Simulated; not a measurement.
# Sr2RhPd5O8, PBE: a self-consistent calculation at fixed positions

Program: an electronic-structure code (development build), plane waves with its own PAW datasets. The cell is a crystal's, with a point defect. It was generated, and needn't be a real material.

## Input

Lengths are in Å, energies in eV and positions fractional. Keys for the starting density, mixing and convergence are left out.

```yaml
crystal:
  lattice:
    - [5.722452, -0.047925, -0.090666]
    - [-0.047925, 5.717437, -0.059628]
    - [-0.090666, -0.059628, 5.734744]
  atoms:
    - { symbol: Sr, position: [0.01647, 0.004296, 0.020334] }
    - { symbol: Sr, position: [0.50652, 0.492851, 0.48832] }
    - { symbol: Rh, position: [0.252579, 0.988147, 0.517446] }
    - { symbol: Pd, position: [0.502304, 0.721678, 0.95202] }
    - { symbol: Pd, position: [0.757466, 0.993622, 0.491936] }
    - { symbol: Pd, position: [0.514172, 0.291405, 0.006187] }
    - { symbol: Pd, position: [0.04738, 0.491334, 0.773864] }
    - { symbol: Pd, position: [0.997394, 0.510129, 0.283295] }
    - { symbol: O, position: [0.222642, 0.213348, 0.24472] }
    - { symbol: O, position: [0.246428, 0.735792, 0.735346] }
    - { symbol: O, position: [0.737813, 0.742666, 0.226775] }
    - { symbol: O, position: [0.761683, 0.278054, 0.738603] }
    - { symbol: O, position: [0.767941, 0.739522, 0.802712] }
    - { symbol: O, position: [0.688694, 0.276488, 0.244626] }
    - { symbol: O, position: [0.256832, 0.271852, 0.762112] }
    - { symbol: O, position: [0.244205, 0.781292, 0.223861] }
kpoints:
  mp_grid: { grid: [3, 3, 3], shift: [0.5, 0.5, 0.5] }
magnetization:
  spin_polarized: false
scf:
  occupations: { method: fermi_dirac }
  lower_state_search: "off"
hamiltonian:
  pseudopotentials: { kind: paw }
  xc: pbe
basis:
  ecutwfc: 420
```

## Result

- Free energy: -52885.3429 eV per cell, -3305.3339 eV per atom (its zero depends on the PAW datasets)
- Energy extrapolated to zero smearing: -52885.2262 eV per cell
- Valence electrons: 175
- k-points at the start of the run: 14
- Spin: not polarised

Electrons near each atom are the smooth valence density's integral over a sphere (radii in Å: Sr 1.40, Rh 1.40, Pd 1.40, O 0.95). The spheres may overlap, only waves up to 11 Å⁻¹ are summed, and the values aren't ionic charges.

| Atom | Electrons |
|---|---|
| Sr 1 | 8.56 |
| Sr 2 | 8.43 |
| Rh 3 | 16.53 |
| Pd 4 | 18.18 |
| Pd 5 | 17.28 |
| Pd 6 | 18.28 |
| Pd 7 | 18.36 |
| Pd 8 | 17.41 |
| O 9 | 5.69 |
| O 10 | 5.91 |
| O 11 | 5.68 |
| O 12 | 5.64 |
| O 13 | 5.76 |
| O 14 | 5.91 |
| O 15 | 5.86 |
| O 16 | 5.67 |

Long-wave Fourier components of the smooth valence density, as its integral over the cell times exp(-iG·r), in electrons:

| h k l | d, Å | Re | Im |
|---|---|---|---|
| 0 0 1 | 5.732 | 2.76 | 3.15 |
| 1 0 0 | 5.720 | -0.53 | -2.55 |
| 0 1 0 | 5.716 | -9.18 | 1.80 |
| 1 0 -1 | 4.115 | -22.0 | 2.54 |
| 0 1 -1 | 4.091 | -16.3 | 4.10 |
| 1 -1 0 | 4.078 | -8.35 | -1.01 |
| 1 1 0 | 4.009 | -6.81 | 1.70 |
| 0 1 1 | 4.005 | -21.9 | -3.40 |
| 1 0 1 | 3.986 | -9.65 | -2.37 |
| 1 1 -1 | 3.344 | 2.72 | -1.14 |
| 1 -1 -1 | 3.335 | 18.5 | -0.12 |
| 1 -1 1 | 3.311 | -2.83 | -2.25 |
| 1 1 1 | 3.229 | 4.49 | -1.79 |
| 0 0 2 | 2.866 | -3.29 | 10.3 |

This state isn't known to be the ground state.
